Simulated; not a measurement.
# TeSe2La2, Hartree-Fock: a self-consistent calculation at fixed positions

Program: an electronic-structure code (development build), plane waves with its own PAW datasets. The cell is a known structure type with other elements put in, at an estimated volume. It was generated, and needn't be a real material.

## Input

Lengths are in Å, energies in eV and positions fractional. Keys for the starting density, mixing and convergence are left out.

```yaml
crystal:
  lattice:
    - [0.0, 4.50172, 0.0]
    - [4.50172, 0.0, 0.0]
    - [2.25086, 2.25086, -7.149297]
  atoms:
    - { symbol: Te, position: [0.0, 0.0, 0.0] }
    - { symbol: Se, position: [0.25, 0.75, 0.5] }
    - { symbol: Se, position: [0.75, 0.25, 0.5] }
    - { symbol: La, position: [0.34175, 0.34175, 0.3165] }
    - { symbol: La, position: [0.65825, 0.65825, 0.6835] }
kpoints:
  mp_grid: { grid: [3, 3, 2], shift: [0, 0, 0] }
magnetization:
  spin_polarized: false
scf:
  occupations: { method: cold, width: 0.0643 }
hamiltonian:
  pseudopotentials: { kind: paw }
  xc: hf
basis:
  ecutwfc: 420
```

## Result

The hybrid ran on the mesh above. Its free energy and density were then corrected to a 4×4×3 mesh, by adding the change that a PBE run showed between the two meshes.

- Free energy: -30141.9109 eV per cell, -6028.3822 eV per atom (its zero depends on the PAW datasets)
- Valence electrons: 70
- k-points at the start of the run: 8
- Spin: not polarised

Electrons near each atom are the smooth valence density's integral over a sphere (radii in Å: Te 1.40, Se 1.40, La 1.40). The spheres may overlap, only waves up to 11 Å⁻¹ are summed, and the values aren't ionic charges.

| Atom | Electrons |
|---|---|
| Te 1 | 14.13 |
| Se 2 | 15.81 |
| Se 3 | 15.81 |
| La 4 | 8.34 |
| La 5 | 8.34 |

Long-wave Fourier components of the smooth valence density, as its integral over the cell times exp(-iG·r), in electrons:

| h k l | d, Å | Re | Im |
|---|---|---|---|
| 0 0 1 | 7.149 | -22.4 | 0.00 |
| 0 1 0 | 4.294 | 5.51 | 0.00 |
| 0 1 1 | 4.294 | 5.51 | 0.00 |
| 1 0 0 | 4.294 | 5.51 | 0.00 |
| 1 0 1 | 4.294 | 5.51 | 0.00 |
| 0 0 2 | 3.575 | 28.5 | 0.00 |
| 0 1 2 | 3.273 | 19.1 | 0.00 |
| 0 1 -1 | 3.273 | 19.1 | 0.00 |
| 1 0 2 | 3.273 | 19.1 | 0.00 |
| 1 0 -1 | 3.273 | 19.1 | 0.00 |
| 1 1 1 | 3.183 | -4.49 | 0.00 |
| 1 -1 0 | 3.183 | -4.49 | 0.00 |
| 1 1 0 | 2.908 | 27.6 | 0.00 |
| 1 1 2 | 2.908 | 27.6 | 0.00 |

This state isn't known to be the ground state.
